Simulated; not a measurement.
# OTa, PBE with spin-orbit coupling: a self-consistent calculation at fixed positions

Program: an electronic-structure code (development build), plane waves with its own PAW datasets. The cell matches entry 1538733 of the Crystallography Open Database, at 1.030 times its volume per atom.

## Input

Lengths are in Å, energies in eV and positions fractional. Keys for the starting density, mixing and convergence are left out.

```yaml
crystal:
  lattice:
    - [0.0, 2.211582, 2.211582]
    - [2.211582, 0.0, 2.211582]
    - [2.211582, 2.211582, 0.0]
  atoms:
    - { symbol: O, position: [0.0, 0.0, 0.0] }
    - { symbol: Ta, position: [0.5, 0.5, 0.5] }
kpoints:
  mp_grid: { grid: [7, 7, 7], shift: [0.0, 0.0, 0.0] }
magnetization:
  noncollinear: true
  spin_orbit: true
scf:
  occupations: { method: fermi_dirac }
hamiltonian:
  pseudopotentials: { kind: paw_fr }
  xc: pbe
basis:
  ecutwfc: 420
```

## Result

- Free energy: -10521.4056 eV per cell, -5260.7028 eV per atom (its zero depends on the PAW datasets)
- Energy extrapolated to zero smearing: -10521.3719 eV per cell
- Valence electrons: 19
- k-points at the start of the run: 20
- Spin: spinor wavefunctions, with every site's spin moment under 0.01 μB

Electrons near each atom are the smooth valence density's integral over a sphere (radii in Å: O 0.95, Ta 1.40). The spheres may overlap, only waves up to 11 Å⁻¹ are summed, and the values aren't ionic charges.

| Atom | Electrons |
|---|---|
| O 1 | 5.82 |
| Ta 2 | 11.52 |

Long-wave Fourier components of the smooth valence density, as its integral over the cell times exp(-iG·r), in electrons:

| h k l | d, Å | Re | Im |
|---|---|---|---|
| 0 0 1 | 2.554 | -1.45 | 0.00 |
| 0 1 0 | 2.554 | -1.45 | 0.00 |
| 1 0 0 | 2.554 | -1.45 | 0.00 |
| 1 1 1 | 2.554 | -1.45 | 0.00 |
| 0 1 1 | 2.212 | 7.55 | 0.00 |
| 1 0 1 | 2.212 | 7.55 | 0.00 |
| 1 1 0 | 2.212 | 7.55 | 0.00 |
| 0 1 -1 | 1.564 | 3.85 | 0.00 |
| 1 0 -1 | 1.564 | 3.85 | 0.00 |
| 1 1 2 | 1.564 | 3.85 | 0.00 |
| 1 2 1 | 1.564 | 3.85 | 0.00 |
| 1 -1 0 | 1.564 | 3.85 | 0.00 |
| 2 1 1 | 1.564 | 3.85 | 0.00 |
| 0 1 2 | 1.334 | 0.47 | 0.00 |

This state isn't known to be the ground state.
